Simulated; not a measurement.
# F2S2Ce2, PBEsol +U with spin-orbit coupling: a self-consistent calculation at fixed positions

Program: an electronic-structure code (development build), plane waves with its own PAW datasets. The cell matches entry 1525884 of the Crystallography Open Database, at 1.006 times its volume per atom.

## Input

Lengths are in Å, energies in eV and positions fractional. Keys for the starting density, mixing and convergence are left out.

```yaml
crystal:
  lattice:
    - [3.99961, 0.0, 0.0]
    - [0.0, 3.99961, 0.0]
    - [0.0, 0.0, 6.961066]
  atoms:
    - { symbol: F, position: [0.75, 0.25, 0.0] }
    - { symbol: F, position: [0.25, 0.75, 0.0] }
    - { symbol: S, position: [0.25, 0.25, 0.648] }
    - { symbol: S, position: [0.75, 0.75, 0.352] }
    - { symbol: Ce, position: [0.25, 0.25, 0.2316], spin: 1, spin_axis: [1.0, 0.0, 0.0] }
    - { symbol: Ce, position: [0.75, 0.75, 0.7684], spin: 1, spin_axis: [1.0, 0.0, 0.0] }
kpoints:
  mp_grid: { grid: [5, 5, 3], shift: [0.5, 0.5, 0.0] }
magnetization:
  noncollinear: true
  spin_orbit: true
scf:
  occupations: { method: fermi_dirac }
hamiltonian:
  pseudopotentials: { kind: paw_fr }
  xc: pbesol
  hubbard:
    projectors: all-electron-ortho-atomic
    sites: [{ species: Ce, l: f, u_eff: 3.68 }]
basis:
  ecutwfc: 420
```

## Result

- Free energy: -16362.9786 eV per cell, -2727.1631 eV per atom (its zero depends on the PAW datasets)
- Energy extrapolated to zero smearing: -16362.9786 eV per cell
- Valence electrons: 50
- k-points at the start of the run: 75 (the crystal's symmetry wasn't imposed)
- Spin: spinor wavefunctions
- Total spin moment of the cell: about (0.5, 0.0, 0.0) μB

Electrons near each atom are the smooth valence density's integral over a sphere (radii in Å: F 0.96, S 1.32, Ce 1.40). The spheres may overlap, only waves up to 11 Å⁻¹ are summed, and the values aren't ionic charges. The spin moments are the program's own, under a smooth weight round each atom that overlaps its neighbours', so an atom can show some of a neighbour's spin and they needn't add up to the total.

| Atom | Electrons | Spin moment (x, y, z), μB |
|---|---|---|
| F 1 | 6.70 | 0.00, 0.00, 0.00 |
| F 2 | 6.70 | 0.00, 0.00, 0.00 |
| S 3 | 5.39 | 0.00, 0.00, 0.00 |
| S 4 | 5.39 | 0.00, 0.00, 0.00 |
| Ce 5 | 9.21 | 0.22, 0.22, 0.20 |
| Ce 6 | 9.21 | 0.22, -0.22, -0.20 |

Eigenvalues of the Hubbard occupation matrices (spin and orbital together):

- Ce 5 4f: 0.01 0.01 0.01 0.01 0.01 0.01 0.01 0.01 0.01 0.01 0.01 0.01 0.01 0.99
- Ce 6 4f: 0.01 0.01 0.01 0.01 0.01 0.01 0.01 0.01 0.01 0.01 0.01 0.01 0.01 0.99

Long-wave Fourier components of the smooth valence density, as its integral over the cell times exp(-iG·r), in electrons:

| h k l | d, Å | Re | Im |
|---|---|---|---|
| 0 0 1 | 6.961 | 9.33 | 0.00 |
| 0 0 2 | 3.481 | -1.34 | 0.00 |
| 0 1 1 | 3.468 | -5.88 | 0.00 |
| 0 1 -1 | 3.468 | 5.87 | 0.00 |
| 1 0 1 | 3.468 | -5.87 | 0.00 |
| 1 0 -1 | 3.468 | 5.87 | 0.00 |
| 1 1 0 | 2.828 | -2.48 | 0.00 |
| 1 -1 0 | 2.828 | 2.48 | 0.00 |
| 0 1 2 | 2.626 | -5.53 | 0.00 |
| 0 1 -2 | 2.626 | 5.52 | 0.00 |
| 1 0 2 | 2.626 | -5.52 | 0.00 |
| 1 0 -2 | 2.626 | 5.52 | 0.00 |
| 1 1 1 | 2.620 | 11.7 | 0.01 |
| 1 1 -1 | 2.620 | 11.7 | 0.00 |

This state isn't known to be the ground state. An open f shell has many self-consistent states, and a run often ends in a higher one.
